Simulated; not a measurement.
# Cu4Al4O8, PBE +U: a self-consistent calculation at fixed positions

Program: an electronic-structure code (development build), plane waves with its own PAW datasets. The cell matches entry 9008313 of the Crystallography Open Database, at 0.978 times its volume per atom.

## Input

Lengths are in Å, energies in eV and positions fractional. Keys for the starting density, mixing and convergence are left out.

```yaml
crystal:
  lattice:
    - [2.83714591, 0.0, 11.2105979]
    - [-1.41857296, 2.45703983, 0.0]
    - [2.83714591, 0.0, -11.2105979]
  atoms:
    - { symbol: Cu, position: [0.291665, 0.66667, 0.041665] }
    - { symbol: Cu, position: [0.791665, 0.66667, 0.541665] }
    - { symbol: Cu, position: [0.20833, 0.33333, 0.45833] }
    - { symbol: Cu, position: [0.70833, 0.33333, 0.95833] }
    - { symbol: Al, position: [0.0, 0.0, 0.0] }
    - { symbol: Al, position: [0.5, 0.0, 0.5] }
    - { symbol: Al, position: [0.25, 0.0, 0.75] }
    - { symbol: Al, position: [0.75, 0.0, 0.25] }
    - { symbol: O, position: [0.209615, 0.66667, 0.123715] }
    - { symbol: O, position: [0.709615, 0.66667, 0.623715] }
    - { symbol: O, position: [0.12628, 0.33333, 0.54038] }
    - { symbol: O, position: [0.62628, 0.33333, 0.04038] }
    - { symbol: O, position: [0.373715, 0.66667, 0.959615] }
    - { symbol: O, position: [0.873715, 0.66667, 0.459615] }
    - { symbol: O, position: [0.290385, 0.33334, 0.376285] }
    - { symbol: O, position: [0.790385, 0.33334, 0.876285] }
kpoints:
  mp_grid: { grid: [4, 7, 4], shift: [0.5, 0.5, 0.5] }
magnetization:
  spin_polarized: true
scf:
  occupations: { method: cold, width: 0.0304 }
hamiltonian:
  pseudopotentials: { kind: paw }
  xc: pbe
  hubbard:
    projectors: all-electron-ortho-atomic
    sites: [{ species: Cu, l: d, u_eff: 3.48 }]
basis:
  ecutwfc: 420
```

## Result

- Free energy: -33201.0947 eV per cell, -2075.0684 eV per atom (its zero depends on the PAW datasets)
- Energy extrapolated to zero smearing: -33201.0947 eV per cell
- Valence electrons: 136
- k-points at the start of the run: 36
- Spin: collinear, with every site's spin moment under 0.01 μB

Electrons near each atom are the smooth valence density's integral over a sphere (radii in Å: Cu 1.40, Al 1.40, O 0.95). The spheres may overlap, only waves up to 11 Å⁻¹ are summed, and the values aren't ionic charges.

| Atom | Electrons |
|---|---|
| Cu 1 | 19.05 |
| Cu 2 | 19.05 |
| Cu 3 | 19.05 |
| Cu 4 | 19.05 |
| Al 5 | 4.04 |
| Al 6 | 4.04 |
| Al 7 | 4.04 |
| Al 8 | 4.04 |
| O 9 | 5.88 |
| O 10 | 5.88 |
| O 11 | 5.88 |
| O 12 | 5.88 |
| O 13 | 5.88 |
| O 14 | 5.88 |
| O 15 | 5.88 |
| O 16 | 5.88 |

Long-wave Fourier components of the smooth valence density, as its integral over the cell times exp(-iG·r), in electrons:

| h k l | d, Å | Re | Im |
|---|---|---|---|
| 2 0 -2 | 5.605 | -41.4 | 0.00 |
| 4 0 -4 | 2.803 | 39.1 | 0.00 |
| 1 0 1 | 2.457 | -41.2 | 0.00 |
| 0 1 0 | 2.457 | -41.2 | 0.00 |
| 1 -1 1 | 2.457 | -41.2 | 0.00 |
| 2 0 0 | 2.400 | -58.3 | 0.00 |
| 0 0 2 | 2.400 | 58.3 | 0.00 |
| 1 1 -1 | 2.400 | 58.3 | 0.00 |
| 1 -1 -1 | 2.400 | -58.3 | 0.00 |
| 2 -1 0 | 2.400 | 58.3 | 0.00 |
| 0 1 -2 | 2.400 | -58.3 | 0.00 |
| 3 0 -1 | 2.250 | 18.2 | 0.00 |
| 1 0 -3 | 2.250 | 18.2 | 0.00 |
| 2 1 -2 | 2.250 | 18.2 | 0.00 |

This state isn't known to be the ground state.
